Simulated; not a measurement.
# Te6Mo6Ag, RPBE: a self-consistent calculation at fixed positions

Program: an electronic-structure code (development build), plane waves with its own PAW datasets. The cell is strained, with displaced atoms. It was generated, and needn't be a real material.

## Input

Lengths are in Å, energies in eV and positions fractional. Keys for the starting density, mixing and convergence are left out.

```yaml
crystal:
  lattice:
    - [0.020148, 4.456284, -0.038253]
    - [8.621013, -2.189802, 0.218389]
    - [4.160899, 0.086071, -7.689118]
  atoms:
    - { symbol: Te, position: [0.873719, 0.765692, 0.64729] }
    - { symbol: Te, position: [0.105782, 0.225236, 0.361791] }
    - { symbol: Mo, position: [0.717518, 0.432531, 0.696191] }
    - { symbol: Mo, position: [0.283518, 0.561529, 0.314443] }
    - { symbol: Ag, position: [0.989089, 0.003696, 0.991621] }
    - { symbol: Mo, position: [0.840619, 0.692903, 0.383976] }
    - { symbol: Mo, position: [0.160085, 0.302671, 0.62539] }
    - { symbol: Te, position: [0.811995, 0.635494, 0.097644] }
    - { symbol: Te, position: [0.172305, 0.360409, 0.903154] }
    - { symbol: Te, position: [0.522783, 0.0725, 0.7444] }
    - { symbol: Te, position: [0.460948, 0.921906, 0.262173] }
    - { symbol: Mo, position: [0.692331, 0.37153, 0.433453] }
    - { symbol: Mo, position: [0.309796, 0.620937, 0.579295] }
kpoints:
  mp_grid: { grid: [4, 3, 3], shift: [0.5, 0.0, 0.0] }
magnetization:
  spin_polarized: false
scf:
  occupations: { method: cold, width: 0.0373 }
  lower_state_search: "off"
hamiltonian:
  pseudopotentials: { kind: paw }
  xc: rpbe
basis:
  ecutwfc: 420
```

## Result

- Free energy: -79310.7441 eV per cell, -6100.8265 eV per atom (its zero depends on the PAW datasets)
- Energy extrapolated to zero smearing: -79310.7437 eV per cell
- Valence electrons: 199
- k-points at the start of the run: 18
- Spin: not polarised

Electrons near each atom are the smooth valence density's integral over a sphere (radii in Å: Te 1.40, Mo 1.40, Ag 1.40). The spheres may overlap, only waves up to 11 Å⁻¹ are summed, and the values aren't ionic charges.

| Atom | Electrons |
|---|---|
| Te 1 | 14.32 |
| Te 2 | 14.29 |
| Mo 3 | 13.09 |
| Mo 4 | 13.04 |
| Ag 5 | 18.03 |
| Mo 6 | 13.08 |
| Mo 7 | 13.13 |
| Te 8 | 14.26 |
| Te 9 | 14.33 |
| Te 10 | 14.21 |
| Te 11 | 14.19 |
| Mo 12 | 13.09 |
| Mo 13 | 13.12 |

Long-wave Fourier components of the smooth valence density, as its integral over the cell times exp(-iG·r), in electrons:

| h k l | d, Å | Re | Im |
|---|---|---|---|
| 0 0 1 | 7.782 | -28.7 | 3.18 |
| 0 1 0 | 7.686 | -21.4 | -1.07 |
| 0 1 1 | 7.410 | 50.1 | -0.29 |
| 0 1 -1 | 4.533 | 7.49 | -0.16 |
| 0 1 2 | 4.364 | 18.5 | 1.61 |
| 0 2 1 | 4.313 | 19.4 | 0.25 |
| 1 -1 0 | 4.280 | 20.5 | 1.79 |
| 1 0 0 | 4.279 | 19.2 | 1.53 |
| 1 0 1 | 4.000 | 10.6 | 1.64 |
| 1 -1 -1 | 3.937 | 7.37 | -0.41 |
| 0 0 2 | 3.891 | -6.27 | 2.64 |
| 0 2 0 | 3.843 | 1.23 | -1.45 |
| 0 2 2 | 3.705 | -15.6 | 0.63 |
| 1 -1 1 | 3.587 | 17.1 | 1.89 |

This state isn't known to be the ground state.
